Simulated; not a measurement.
# PtDy2Ga4Al6, PBEsol: a self-consistent calculation at fixed positions

Program: an electronic-structure code (development build), plane waves with its own PAW datasets. The cell is a known structure type with other elements put in, at an estimated volume. It was generated, and needn't be a real material.

## Input

Lengths are in Å, energies in eV and positions fractional. Keys for the starting density, mixing and convergence are left out.

```yaml
crystal:
  lattice:
    - [2.128226, 3.686194, 0.0]
    - [-2.128226, 3.686194, 0.0]
    - [0.0, -2.457462, 17.312574]
  atoms:
    - { symbol: Pt, position: [0.0, 0.0, 0.0] }
    - { symbol: Dy, position: [0.43376, 0.43386, 0.30138] }
    - { symbol: Dy, position: [0.56624, 0.56614, 0.69862] }
    - { symbol: Ga, position: [0.13494, 0.13494, 0.40482] }
    - { symbol: Ga, position: [0.86506, 0.86506, 0.59518] }
    - { symbol: Ga, position: [0.73418, 0.73408, 0.20244] }
    - { symbol: Ga, position: [0.26582, 0.26592, 0.79756] }
    - { symbol: Al, position: [0.81488, 0.81478, 0.44454] }
    - { symbol: Al, position: [0.18512, 0.18522, 0.55546] }
    - { symbol: Al, position: [0.68186, 0.68176, 0.04548] }
    - { symbol: Al, position: [0.31814, 0.31824, 0.95452] }
    - { symbol: Al, position: [0.0499, 0.0499, 0.1497] }
    - { symbol: Al, position: [0.9501, 0.9501, 0.8503] }
kpoints:
  mp_grid: { grid: [5, 5, 1], shift: [0.0, 0.0, 0.5] }
magnetization:
  spin_polarized: false
scf:
  occupations: { method: cold, width: 0.0922 }
  lower_state_search: "off"
hamiltonian:
  pseudopotentials: { kind: paw }
  xc: pbesol
basis:
  ecutwfc: 420
```

## Result

- Free energy: -51494.1174 eV per cell, -3961.0860 eV per atom (its zero depends on the PAW datasets)
- Energy extrapolated to zero smearing: -51494.0708 eV per cell
- Valence electrons: 128
- k-points at the start of the run: 13
- Spin: not polarised

Electrons near each atom are the smooth valence density's integral over a sphere (radii in Å: Pt 1.40, Dy 1.40, Ga 1.40, Al 1.40). The spheres may overlap, only waves up to 11 Å⁻¹ are summed, and the values aren't ionic charges.

| Atom | Electrons |
|---|---|
| Pt 1 | 17.30 |
| Dy 2 | 17.84 |
| Dy 3 | 17.84 |
| Ga 4 | 12.28 |
| Ga 5 | 12.28 |
| Ga 6 | 12.18 |
| Ga 7 | 12.18 |
| Al 8 | 2.11 |
| Al 9 | 2.11 |
| Al 10 | 2.17 |
| Al 11 | 2.17 |
| Al 12 | 2.06 |
| Al 13 | 2.06 |

Long-wave Fourier components of the smooth valence density, as its integral over the cell times exp(-iG·r), in electrons:

| h k l | d, Å | Re | Im |
|---|---|---|---|
| 0 0 1 | 17.313 | -4.92 | 0.00 |
| 0 0 2 | 8.656 | -17.8 | 0.00 |
| 0 0 3 | 5.771 | 27.9 | 0.00 |
| 0 0 4 | 4.328 | 14.1 | 0.00 |
| 0 1 0 | 3.677 | -0.36 | 0.00 |
| 1 0 0 | 3.677 | -0.34 | 0.00 |
| 1 1 -1 | 3.677 | -0.33 | 0.00 |
| 0 1 -1 | 3.650 | 8.73 | 0.00 |
| 1 0 -1 | 3.650 | 8.75 | 0.00 |
| 1 1 0 | 3.650 | 8.73 | 0.00 |
| 0 1 1 | 3.546 | 9.09 | 0.00 |
| 1 0 1 | 3.546 | 9.08 | 0.00 |
| 1 1 -2 | 3.546 | 9.07 | 0.00 |
| 0 1 -2 | 3.474 | 7.60 | 0.00 |

This state isn't known to be the ground state.
